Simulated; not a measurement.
# GaC2O2, r2SCAN: a self-consistent calculation at fixed positions

Program: an electronic-structure code (development build), plane waves with its own PAW datasets. The system is an isolated atom, molecule or cluster in a periodic box.

## Input

Lengths are in Å, energies in eV and positions fractional. Keys for the starting density, mixing and convergence are left out.

```yaml
crystal:
  lattice:
    - [15.092033, 0.0, 0.0]
    - [0.0, 15.092033, 0.0]
    - [0.0, 0.0, 15.092033]
  atoms:
    - { symbol: Ga, position: [0.5, 0.5, 0.5] }
    - { symbol: C, position: [0.5, 0.5, 0.622131303] }
    - { symbol: O, position: [0.5, 0.5, 0.698330446] }
    - { symbol: C, position: [0.5, 0.5, 0.377868697] }
    - { symbol: O, position: [0.5, 0.5, 0.301669554] }
kpoints:
  mp_grid: { grid: [1, 1, 1], shift: [0.0, 0.0, 0.0] }
magnetization:
  spin_polarized: false
scf:
  occupations: { method: fermi_dirac }
  lower_state_search: "off"
hamiltonian:
  pseudopotentials: { kind: paw }
  xc: r2scan
basis:
  ecutwfc: 500
```

## Result

- Free energy: -5422.8801 eV per cell, -1084.5760 eV per atom (its zero depends on the PAW datasets)
- Energy extrapolated to zero smearing: -5422.7677 eV per cell
- Valence electrons: 33
- k-points at the start of the run: 1
- Spin: not polarised

Electrons near each atom are the smooth valence density's integral over a sphere (radii in Å: Ga 1.40, C 1.06, O 0.95). The spheres may overlap, only waves up to 11 Å⁻¹ are summed, and the values aren't ionic charges.

| Atom | Electrons |
|---|---|
| Ga 1 | 12.46 |
| C 2 | 4.86 |
| O 3 | 5.99 |
| C 4 | 4.86 |
| O 5 | 5.99 |

Long-wave Fourier components of the smooth valence density, as its integral over the cell times exp(-iG·r), in electrons:

| h k l | d, Å | Re | Im |
|---|---|---|---|
| 0 0 1 | 15.092 | -22.0 | 0.00 |
| 0 1 0 | 15.092 | -32.4 | 0.00 |
| 1 0 0 | 15.092 | -32.4 | 0.00 |
| 0 1 1 | 10.672 | 21.6 | 0.00 |
| 0 1 -1 | 10.672 | 21.6 | 0.00 |
| 1 0 1 | 10.672 | 21.6 | 0.00 |
| 1 0 -1 | 10.672 | 21.6 | 0.00 |
| 1 1 0 | 10.672 | 31.8 | 0.00 |
| 1 -1 0 | 10.672 | 31.8 | 0.00 |
| 1 1 1 | 8.713 | -21.2 | 0.00 |
| 1 1 -1 | 8.713 | -21.2 | 0.00 |
| 1 -1 1 | 8.713 | -21.2 | 0.00 |
| 1 -1 -1 | 8.713 | -21.2 | 0.00 |
| 0 0 2 | 7.546 | 3.16 | 0.00 |

This state isn't known to be the ground state.
